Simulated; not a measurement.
# O2F3Sn4, PBE: a self-consistent calculation at fixed positions

Program: an electronic-structure code (development build), plane waves with its own PAW datasets. The cell is a crystal's, with a point defect. It was generated, and needn't be a real material.

## Input

Lengths are in Å, energies in eV and positions fractional. Keys for the starting density, mixing and convergence are left out.

```yaml
crystal:
  lattice:
    - [4.643198, 4.123122, 0.012237]
    - [4.592998, -4.065339, 0.00055]
    - [0.68599, -0.002938, -4.99901]
  atoms:
    - { symbol: O, position: [0.392934, 0.397922, 0.704903] }
    - { symbol: O, position: [0.605379, 0.600916, 0.282793] }
    - { symbol: F, position: [0.850743, 0.506172, 0.77627] }
    - { symbol: F, position: [0.522434, 0.152548, 0.188782] }
    - { symbol: F, position: [0.502657, 0.845964, 0.797784] }
    - { symbol: Sn, position: [0.290723, 0.706659, 0.497911] }
    - { symbol: Sn, position: [0.699338, 0.293043, 0.507908] }
    - { symbol: Sn, position: [0.21638, 0.207759, 0.998166] }
    - { symbol: Sn, position: [0.796356, 0.76823, 0.01475] }
kpoints:
  mp_grid: { grid: [3, 3, 4], shift: [0.0, 0.5, 0.5] }
magnetization:
  spin_polarized: false
scf:
  occupations: { method: fermi_dirac }
  lower_state_search: "off"
hamiltonian:
  pseudopotentials: { kind: paw }
  xc: pbe
basis:
  ecutwfc: 420
```

## Result

- Free energy: -27657.5016 eV per cell, -3073.0557 eV per atom (its zero depends on the PAW datasets)
- Energy extrapolated to zero smearing: -27657.4550 eV per cell
- Valence electrons: 89
- k-points at the start of the run: 18
- Spin: not polarised

Electrons near each atom are the smooth valence density's integral over a sphere (radii in Å: O 0.95, F 0.96, Sn 1.40). The spheres may overlap, only waves up to 11 Å⁻¹ are summed, and the values aren't ionic charges.

| Atom | Electrons |
|---|---|
| O 1 | 5.70 |
| O 2 | 5.71 |
| F 3 | 6.71 |
| F 4 | 6.68 |
| F 5 | 6.67 |
| Sn 6 | 12.09 |
| Sn 7 | 12.16 |
| Sn 8 | 12.09 |
| Sn 9 | 12.29 |

Long-wave Fourier components of the smooth valence density, as its integral over the cell times exp(-iG·r), in electrons:

| h k l | d, Å | Re | Im |
|---|---|---|---|
| 1 0 0 | 6.141 | -18.9 | 5.91 |
| 0 1 0 | 6.064 | -9.92 | 0.59 |
| 0 0 1 | 5.000 | 2.74 | 5.89 |
| 1 1 0 | 4.576 | -5.47 | -4.41 |
| 1 -1 0 | 4.094 | 2.22 | -7.22 |
| 1 0 1 | 4.056 | 11.4 | 4.38 |
| 0 1 1 | 4.043 | 10.2 | -5.85 |
| 1 0 -1 | 3.720 | 6.24 | -1.68 |
| 0 1 -1 | 3.696 | 14.0 | 5.99 |
| 1 1 1 | 3.627 | -33.3 | -5.25 |
| 1 -1 -1 | 3.172 | 29.9 | 1.06 |
| 1 1 -1 | 3.170 | -40.1 | 1.73 |
| 1 -1 1 | 3.163 | 22.3 | -5.98 |
| 2 0 0 | 3.070 | -16.8 | 3.79 |

This state isn't known to be the ground state.
